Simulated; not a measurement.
# Ga8Dy4, PBE: a self-consistent calculation at fixed positions

Program: an electronic-structure code (development build), plane waves with its own PAW datasets. The cell is strained, with displaced atoms. It was generated, and needn't be a real material.

## Input

Lengths are in Å, energies in eV and positions fractional. Keys for the starting density, mixing and convergence are left out.

```yaml
crystal:
  lattice:
    - [6.284238, 3.789956, -0.105397]
    - [-2.096643, 3.793241, 0.010583]
    - [1.981491, 3.750424, 8.300174]
  atoms:
    - { symbol: Ga, position: [0.030776, 0.375344, 0.244685] }
    - { symbol: Ga, position: [0.539915, 0.881086, 0.25206] }
    - { symbol: Ga, position: [0.295138, 0.621582, 0.73362] }
    - { symbol: Ga, position: [0.784984, 0.131509, 0.764841] }
    - { symbol: Ga, position: [0.193062, 0.891009, 0.254632] }
    - { symbol: Ga, position: [0.711857, 0.3866, 0.250386] }
    - { symbol: Ga, position: [0.465769, 0.133231, 0.734916] }
    - { symbol: Ga, position: [0.941543, 0.649107, 0.754596] }
    - { symbol: Dy, position: [0.996405, 0.002091, 0.008437] }
    - { symbol: Dy, position: [0.501117, 0.519573, 0.996391] }
    - { symbol: Dy, position: [0.239127, 0.270414, 0.503414] }
    - { symbol: Dy, position: [0.752817, 0.768201, 0.504937] }
kpoints:
  mp_grid: { grid: [3, 4, 2], shift: [0.5, 0.0, 0.0] }
magnetization:
  spin_polarized: false
scf:
  occupations: { method: fermi_dirac }
  lower_state_search: "off"
hamiltonian:
  pseudopotentials: { kind: paw }
  xc: pbe
basis:
  ecutwfc: 420
```

## Result

- Free energy: -72678.0914 eV per cell, -6056.5076 eV per atom (its zero depends on the PAW datasets)
- Energy extrapolated to zero smearing: -72676.4666 eV per cell
- Valence electrons: 184
- k-points at the start of the run: 14
- Spin: not polarised

Electrons near each atom are the smooth valence density's integral over a sphere (radii in Å: Ga 1.40, Dy 1.40). The spheres may overlap, only waves up to 11 Å⁻¹ are summed, and the values aren't ionic charges.

| Atom | Electrons |
|---|---|
| Ga 1 | 12.30 |
| Ga 2 | 12.18 |
| Ga 3 | 12.18 |
| Ga 4 | 12.29 |
| Ga 5 | 12.21 |
| Ga 6 | 12.27 |
| Ga 7 | 12.23 |
| Ga 8 | 12.26 |
| Dy 9 | 17.85 |
| Dy 10 | 17.83 |
| Dy 11 | 17.84 |
| Dy 12 | 17.86 |

Long-wave Fourier components of the smooth valence density, as its integral over the cell times exp(-iG·r), in electrons:

| h k l | d, Å | Re | Im |
|---|---|---|---|
| 0 0 1 | 8.345 | -1.09 | 0.25 |
| 1 0 0 | 6.784 | 1.78 | 3.61 |
| 1 0 1 | 6.643 | -0.13 | -0.71 |
| 1 0 -1 | 4.494 | 1.78 | 6.66 |
| 1 0 2 | 4.372 | -3.20 | -1.91 |
| 0 1 1 | 4.198 | -0.60 | -0.64 |
| 0 1 0 | 4.186 | 0.72 | 1.42 |
| 0 0 2 | 4.173 | -22.8 | -3.91 |
| 1 1 1 | 3.792 | 14.7 | -5.13 |
| 1 -1 0 | 3.669 | 19.9 | 3.40 |
| 2 0 1 | 3.666 | 16.5 | -2.09 |
| 1 1 0 | 3.465 | 0.46 | 1.07 |
| 1 1 2 | 3.440 | 0.87 | 3.55 |
| 0 1 2 | 3.427 | -0.71 | 1.75 |

This state isn't known to be the ground state.
